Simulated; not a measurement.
# Ti2In2Y3, PBEsol with spin-orbit coupling: a self-consistent calculation at fixed positions

Program: an electronic-structure code (development build), plane waves with its own PAW datasets. The cell is a crystal's, with a point defect. It was generated, and needn't be a real material.

## Input

Lengths are in Å, energies in eV and positions fractional. Keys for the starting density, mixing and convergence are left out.

```yaml
crystal:
  lattice:
    - [-6.725009, 3.301963, 3.445179]
    - [3.306354, -0.091574, 3.424451]
    - [3.34398, 3.394113, -0.1292]
  atoms:
    - { symbol: Ti, position: [0.230553, 0.741628, 0.758636] }
    - { symbol: Ti, position: [0.754901, 0.219215, 0.256525] }
    - { symbol: In, position: [0.002349, 0.982469, 0.020597] }
    - { symbol: In, position: [0.487653, 0.562725, 0.462109] }
    - { symbol: "Y", position: [0.635984, 0.913021, 0.874652] }
    - { symbol: "Y", position: [0.390071, 0.148215, 0.146448] }
    - { symbol: "Y", position: [0.878005, 0.626816, 0.607511] }
kpoints:
  mp_grid: { grid: [3, 4, 4], shift: [0.0, 0.0, 0.0] }
magnetization:
  noncollinear: true
  spin_orbit: true
scf:
  occupations: { method: fermi_dirac, width: 0.0112 }
hamiltonian:
  pseudopotentials: { kind: paw_fr }
  xc: pbesol
basis:
  ecutwfc: 420
```

## Result

- Free energy: -27386.4170 eV per cell, -3912.3453 eV per atom (its zero depends on the PAW datasets)
- Energy extrapolated to zero smearing: -27386.4136 eV per cell
- Valence electrons: 83
- k-points at the start of the run: 26
- Spin: spinor wavefunctions, with every site's spin moment under 0.01 μB

Electrons near each atom are the smooth valence density's integral over a sphere (radii in Å: Ti 1.40, In 1.40, Y 1.40). The spheres may overlap, only waves up to 11 Å⁻¹ are summed, and the values aren't ionic charges.

| Atom | Electrons |
|---|---|
| Ti 1 | 10.71 |
| Ti 2 | 10.99 |
| In 3 | 11.71 |
| In 4 | 11.79 |
| Y 5 | 9.28 |
| Y 6 | 9.21 |
| Y 7 | 9.24 |

Long-wave Fourier components of the smooth valence density, as its integral over the cell times exp(-iG·r), in electrons:

| h k l | d, Å | Re | Im |
|---|---|---|---|
| 1 0 0 | 7.766 | -5.14 | 6.86 |
| 0 1 0 | 4.186 | 7.46 | 8.02 |
| 0 0 1 | 4.158 | 4.14 | 0.31 |
| 1 0 -1 | 4.022 | 0.96 | -8.94 |
| 1 -1 -1 | 4.006 | 3.03 | 5.17 |
| 1 -1 0 | 3.963 | -0.62 | -2.47 |
| 2 0 0 | 3.883 | 1.83 | 6.26 |
| 0 1 1 | 3.826 | 1.45 | -9.42 |
| 1 1 0 | 3.458 | 14.5 | 4.41 |
| 1 0 1 | 3.390 | 14.2 | 2.60 |
| 2 -1 -1 | 3.343 | 13.7 | 2.37 |
| 2 0 -1 | 3.178 | -7.16 | -2.62 |
| 2 -1 0 | 3.110 | -5.47 | -9.29 |
| 1 1 1 | 3.051 | -2.59 | -0.69 |

A later search on this cell and these settings reached a state 38 meV per atom lower, so the state above isn't the ground state.
